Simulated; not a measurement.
# NdC4H12, a composed functional: a self-consistent calculation at fixed positions

Program: an electronic-structure code (development build), plane waves with its own PAW datasets. The system is an isolated atom, molecule or cluster in a periodic box.

## Input

Lengths are in Å, energies in eV and positions fractional. Keys for the starting density, mixing and convergence are left out.

```yaml
crystal:
  lattice:
    - [14.202465, 0.0, 0.0]
    - [0.0, 14.202465, 0.0]
    - [0.0, 0.0, 14.202465]
  atoms:
    - { symbol: Nd, position: [0.5, 0.5, 0.5] }
    - { symbol: C, position: [0.60324578, 0.60324578, 0.60324578] }
    - { symbol: H, position: [0.588291349, 0.588291349, 0.677021585] }
    - { symbol: H, position: [0.677021585, 0.588291349, 0.588291349] }
    - { symbol: H, position: [0.588291349, 0.677021585, 0.588291349] }
    - { symbol: C, position: [0.60324578, 0.39675422, 0.39675422] }
    - { symbol: H, position: [0.647444839, 0.352555161, 0.441285397] }
    - { symbol: H, position: [0.558714603, 0.352555161, 0.352555161] }
    - { symbol: H, position: [0.647444839, 0.441285397, 0.352555161] }
    - { symbol: C, position: [0.39675422, 0.60324578, 0.39675422] }
    - { symbol: H, position: [0.352555161, 0.647444839, 0.441285397] }
    - { symbol: H, position: [0.441285397, 0.647444839, 0.352555161] }
    - { symbol: H, position: [0.352555161, 0.558714603, 0.352555161] }
    - { symbol: C, position: [0.39675422, 0.39675422, 0.60324578] }
    - { symbol: H, position: [0.411708651, 0.411708651, 0.677021585] }
    - { symbol: H, position: [0.322978415, 0.411708651, 0.588291349] }
    - { symbol: H, position: [0.411708651, 0.322978415, 0.588291349] }
kpoints:
  mp_grid: { grid: [1, 1, 1], shift: [0.0, 0.0, 0.0] }
magnetization:
  spin_polarized: false
scf:
  occupations: { method: fermi_dirac }
  lower_state_search: "off"
hamiltonian:
  pseudopotentials: { kind: paw }
  xc: { exchange: { slater: 0.48, b88: 0.52 }, correlation: lda }
basis:
  ecutwfc: 420
```

## Result

- Free energy: -8483.2572 eV per cell, -499.0151 eV per atom (its zero depends on the PAW datasets)
- Energy extrapolated to zero smearing: -8482.9763 eV per cell
- Valence electrons: 42
- k-points at the start of the run: 1
- Spin: not polarised

Electrons near each atom are the smooth valence density's integral over a sphere (radii in Å: Nd 1.40, C 1.06, H 0.66). The spheres may overlap, only waves up to 11 Å⁻¹ are summed, and the values aren't ionic charges.

| Atom | Electrons |
|---|---|
| Nd 1 | 11.49 |
| C 2 | 4.36 |
| H 3 | 0.86 |
| H 4 | 0.86 |
| H 5 | 0.86 |
| C 6 | 4.36 |
| H 7 | 0.87 |
| H 8 | 0.86 |
| H 9 | 0.86 |
| C 10 | 4.36 |
| H 11 | 0.87 |
| H 12 | 0.86 |
| H 13 | 0.86 |
| C 14 | 4.36 |
| H 15 | 0.86 |
| H 16 | 0.86 |
| H 17 | 0.86 |

Long-wave Fourier components of the smooth valence density, as its integral over the cell times exp(-iG·r), in electrons:

| h k l | d, Å | Re | Im |
|---|---|---|---|
| 0 0 1 | 14.203 | -34.2 | -0.02 |
| 0 1 0 | 14.203 | -34.2 | 0.00 |
| 1 0 0 | 14.203 | -34.2 | 0.00 |
| 0 1 1 | 10.043 | 28.2 | 0.00 |
| 0 1 -1 | 10.043 | 28.2 | 0.00 |
| 1 0 1 | 10.043 | 28.2 | 0.00 |
| 1 0 -1 | 10.043 | 28.2 | 0.00 |
| 1 1 0 | 10.043 | 28.2 | 0.00 |
| 1 -1 0 | 10.043 | 28.2 | 0.00 |
| 1 1 1 | 8.200 | -23.6 | -6.14 |
| 1 1 -1 | 8.200 | -23.6 | 6.14 |
| 1 -1 1 | 8.200 | -23.6 | 6.21 |
| 1 -1 -1 | 8.200 | -23.6 | -6.21 |
| 0 0 2 | 7.101 | 16.6 | 0.02 |

This state isn't known to be the ground state.
